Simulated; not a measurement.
# PbDyAu, PBE: a self-consistent calculation at fixed positions

Program: an electronic-structure code (development build), plane waves with its own PAW datasets. The cell matches entry 1510122 of the Crystallography Open Database, at 1.021 times its volume per atom.

## Input

Lengths are in Å, energies in eV and positions fractional. Keys for the starting density, mixing and convergence are left out.

```yaml
crystal:
  lattice:
    - [0.0, 3.387646, 3.387646]
    - [3.387646, 0.0, 3.387646]
    - [3.387646, 3.387646, 0.0]
  atoms:
    - { symbol: Pb, position: [0.0, 0.0, 0.0] }
    - { symbol: Dy, position: [0.5, 0.5, 0.5] }
    - { symbol: Au, position: [0.25, 0.25, 0.25] }
kpoints:
  mp_grid: { grid: [5, 5, 5], shift: [0.0, 0.0, 0.0] }
magnetization:
  spin_polarized: false
scf:
  occupations: { method: fermi_dirac }
  lower_state_search: "off"
hamiltonian:
  pseudopotentials: { kind: paw }
  xc: pbe
basis:
  ecutwfc: 420
```

## Result

- Free energy: -35659.3697 eV per cell, -11886.4566 eV per atom (its zero depends on the PAW datasets)
- Energy extrapolated to zero smearing: -35658.9641 eV per cell
- Valence electrons: 53
- k-points at the start of the run: 10
- Spin: not polarised

Electrons near each atom are the smooth valence density's integral over a sphere (radii in Å: Pb 1.40, Dy 1.40, Au 1.40). The spheres may overlap, only waves up to 11 Å⁻¹ are summed, and the values aren't ionic charges.

| Atom | Electrons |
|---|---|
| Pb 1 | 12.14 |
| Dy 2 | 17.94 |
| Au 3 | 17.99 |

Long-wave Fourier components of the smooth valence density, as its integral over the cell times exp(-iG·r), in electrons:

| h k l | d, Å | Re | Im |
|---|---|---|---|
| 0 0 1 | 3.912 | -5.38 | -14.2 |
| 0 1 0 | 3.912 | -5.38 | -14.2 |
| 1 0 0 | 3.912 | -5.38 | -14.2 |
| 1 1 1 | 3.912 | -5.38 | 14.2 |
| 0 1 1 | 3.388 | 9.22 | 0.00 |
| 1 0 1 | 3.388 | 9.22 | 0.00 |
| 1 1 0 | 3.388 | 9.22 | 0.00 |
| 1 2 1 | 2.395 | 25.4 | 0.00 |
| 2 1 1 | 2.395 | 25.4 | 0.00 |
| 0 1 -1 | 2.395 | 25.4 | 0.00 |
| 1 0 -1 | 2.395 | 25.4 | 0.00 |
| 1 1 2 | 2.395 | 25.4 | 0.00 |
| 1 -1 0 | 2.395 | 25.4 | 0.00 |
| 0 1 2 | 2.043 | -4.54 | 7.19 |

This state isn't known to be the ground state.
